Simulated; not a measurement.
# Cl6Rb2Zr, a composed functional: a self-consistent calculation at fixed positions

Program: an electronic-structure code (development build), plane waves with its own PAW datasets. The cell is a known structure type with other elements put in, then strained and with its atoms displaced. It was generated, and needn't be a real material.

## Input

Lengths are in Å, energies in eV and positions fractional. Keys for the starting density, mixing and convergence are left out.

```yaml
crystal:
  lattice:
    - [7.201493, 0.095749, -0.089027]
    - [-3.517825, 5.980731, -0.018114]
    - [-0.069661, -0.056585, 5.435343]
  atoms:
    - { symbol: Cl, position: [0.158094, 0.792103, 0.236259] }
    - { symbol: Cl, position: [0.154521, 0.363458, 0.20987] }
    - { symbol: Cl, position: [0.668623, 0.809049, 0.233419] }
    - { symbol: Cl, position: [0.798658, 0.107415, 0.860519] }
    - { symbol: Cl, position: [0.343491, 0.206249, 0.787834] }
    - { symbol: Cl, position: [0.817314, 0.661752, 0.761604] }
    - { symbol: Rb, position: [0.324261, 0.652698, 0.663855] }
    - { symbol: Rb, position: [0.654774, 0.34852, 0.346864] }
    - { symbol: Zr, position: [0.010319, 0.986951, 0.000553] }
kpoints:
  mp_grid: { grid: [2, 2, 2], shift: [0, 0, 0] }
magnetization:
  spin_polarized: false
scf:
  occupations: { method: fermi_dirac }
hamiltonian:
  pseudopotentials: { kind: paw }
  xc:
    exchange: pbe
    correlation: pbe
    exx: { coeff: 0.495, omega: 0.319 }
basis:
  ecutwfc: 420
```

## Result

The hybrid ran on the mesh above. Its free energy and density were then corrected to a 3×3×4 mesh, by adding the change that a PBE run showed between the two meshes.

- Free energy: -17234.0051 eV per cell, -1914.8895 eV per atom (its zero depends on the PAW datasets)
- Valence electrons: 72
- k-points at the start of the run: 8
- Spin: not polarised

Electrons near each atom are the smooth valence density's integral over a sphere (radii in Å: Cl 1.28, Rb 1.40, Zr 1.40). The spheres may overlap, only waves up to 11 Å⁻¹ are summed, and the values aren't ionic charges.

| Atom | Electrons |
|---|---|
| Cl 1 | 6.33 |
| Cl 2 | 6.33 |
| Cl 3 | 6.33 |
| Cl 4 | 6.45 |
| Cl 5 | 6.32 |
| Cl 6 | 6.37 |
| Rb 7 | 7.48 |
| Rb 8 | 7.47 |
| Zr 9 | 10.13 |

Long-wave Fourier components of the smooth valence density, as the integral over the cell of the density times exp(-iG·r), in electrons:

| h k l | d, Å | Re | Im |
|---|---|---|---|
| 1 0 0 | 6.253 | 7.04 | 0.36 |
| 1 -1 0 | 6.108 | 10.1 | 0.33 |
| 0 1 0 | 6.026 | 4.22 | 3.28 |
| 0 0 1 | 5.433 | 9.71 | -1.18 |
| 1 0 -1 | 4.168 | 11.6 | 2.93 |
| 1 -1 -1 | 4.082 | 9.95 | -0.29 |
| 0 1 -1 | 4.077 | 12.5 | -3.55 |
| 1 -1 1 | 4.038 | 10.3 | 5.00 |
| 1 0 1 | 4.038 | 12.1 | -1.15 |
| 0 1 1 | 3.995 | 13.6 | -0.29 |
| 2 -1 0 | 3.599 | 7.73 | 2.83 |
| 1 1 0 | 3.548 | 7.33 | 5.13 |
| 1 -2 0 | 3.469 | 8.37 | 1.64 |
| 2 0 0 | 3.127 | -10.2 | -2.94 |

This state isn't known to be the ground state.
